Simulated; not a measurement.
# Hg6Si2O7, r2SCAN: a self-consistent calculation at fixed positions

Program: an electronic-structure code (development build), plane waves with its own PAW datasets. The cell is a slab in vacuum. It was generated, and needn't be a real material.

## Input

Lengths are in Å, energies in eV and positions fractional. Keys for the starting density, mixing and convergence are left out.

```yaml
crystal:
  lattice:
    - [6.876126, 0.0, 0.0]
    - [2.729831, -6.565453, 0.0]
    - [0.0, 0.0, 21.74475961]
  atoms:
    - { symbol: Hg, position: [0.214923, 0.231963, 0.52238729] }
    - { symbol: Hg, position: [0.002359, 0.017404, 0.55417776] }
    - { symbol: Hg, position: [0.892195, 0.376604, 0.39224002] }
    - { symbol: Hg, position: [0.665928, 0.187309, 0.43146875] }
    - { symbol: Hg, position: [0.175192, 0.681659, 0.43007632] }
    - { symbol: Hg, position: [0.367634, 0.890959, 0.39089878] }
    - { symbol: Si, position: [0.727279, 0.759283, 0.50850647] }
    - { symbol: Si, position: [0.460569, 0.49908, 0.56440173] }
    - { symbol: O, position: [0.383332, 0.408051, 0.51080671] }
    - { symbol: O, position: [0.808086, 0.857038, 0.56654157] }
    - { symbol: O, position: [0.283164, 0.670181, 0.60910122] }
    - { symbol: O, position: [0.58243, 0.925267, 0.47198838] }
    - { symbol: O, position: [0.908011, 0.595564, 0.46980246] }
    - { symbol: O, position: [0.620193, 0.334897, 0.60841183] }
    - { symbol: O, position: [0.605335, 0.627561, 0.53765115] }
kpoints:
  mp_grid: { grid: [3, 3, 1], shift: [0.5, 0.5, 0.0] }
magnetization:
  spin_polarized: false
scf:
  occupations: { method: gaussian, width: 0.1197 }
  lower_state_search: "off"
hamiltonian:
  pseudopotentials: { kind: paw }
  xc: r2scan
efield:
  axis: 3
  dipole_correction: true
basis:
  ecutwfc: 500
```

## Result

- Free energy: -88218.9758 eV per cell, -5881.2651 eV per atom (its zero depends on the PAW datasets)
- Energy extrapolated to zero smearing: -88218.9235 eV per cell
- Valence electrons: 170
- k-points at the start of the run: 5
- Spin: not polarised

Electrons near each atom are the smooth valence density's integral over a sphere (radii in Å: Hg 1.40, Si 1.40, O 0.95). The spheres may overlap, only waves up to 11 Å⁻¹ are summed, and the values aren't ionic charges.

| Atom | Electrons |
|---|---|
| Hg 1 | 18.64 |
| Hg 2 | 18.55 |
| Hg 3 | 18.53 |
| Hg 4 | 18.51 |
| Hg 5 | 18.54 |
| Hg 6 | 18.56 |
| Si 7 | 8.44 |
| Si 8 | 7.55 |
| O 9 | 5.92 |
| O 10 | 5.75 |
| O 11 | 5.57 |
| O 12 | 5.94 |
| O 13 | 5.82 |
| O 14 | 5.64 |
| O 15 | 5.95 |

Long-wave Fourier components of the smooth valence density, as its integral over the cell times exp(-iG·r), in electrons:

| h k l | d, Å | Re | Im |
|---|---|---|---|
| 0 0 1 | 21.745 | -150 | -20.6 |
| 0 0 2 | 10.872 | 100 | 31.1 |
| 0 0 3 | 7.248 | -39.3 | -26.7 |
| 0 1 0 | 6.566 | 7.06 | -6.80 |
| 1 0 0 | 6.349 | 7.20 | -8.47 |
| 0 1 1 | 6.285 | -6.45 | 8.06 |
| 0 1 -1 | 6.285 | -7.69 | 5.77 |
| 1 0 1 | 6.095 | -6.88 | 8.36 |
| 1 0 -1 | 6.095 | -7.43 | 7.28 |
| 1 1 0 | 5.814 | 17.9 | -6.41 |
| 0 1 2 | 5.620 | 5.10 | -10.8 |
| 0 1 -2 | 5.620 | 8.48 | -3.70 |
| 1 1 1 | 5.617 | -25.2 | 7.10 |
| 1 1 -1 | 5.617 | -1.41 | -2.89 |

This state isn't known to be the ground state.
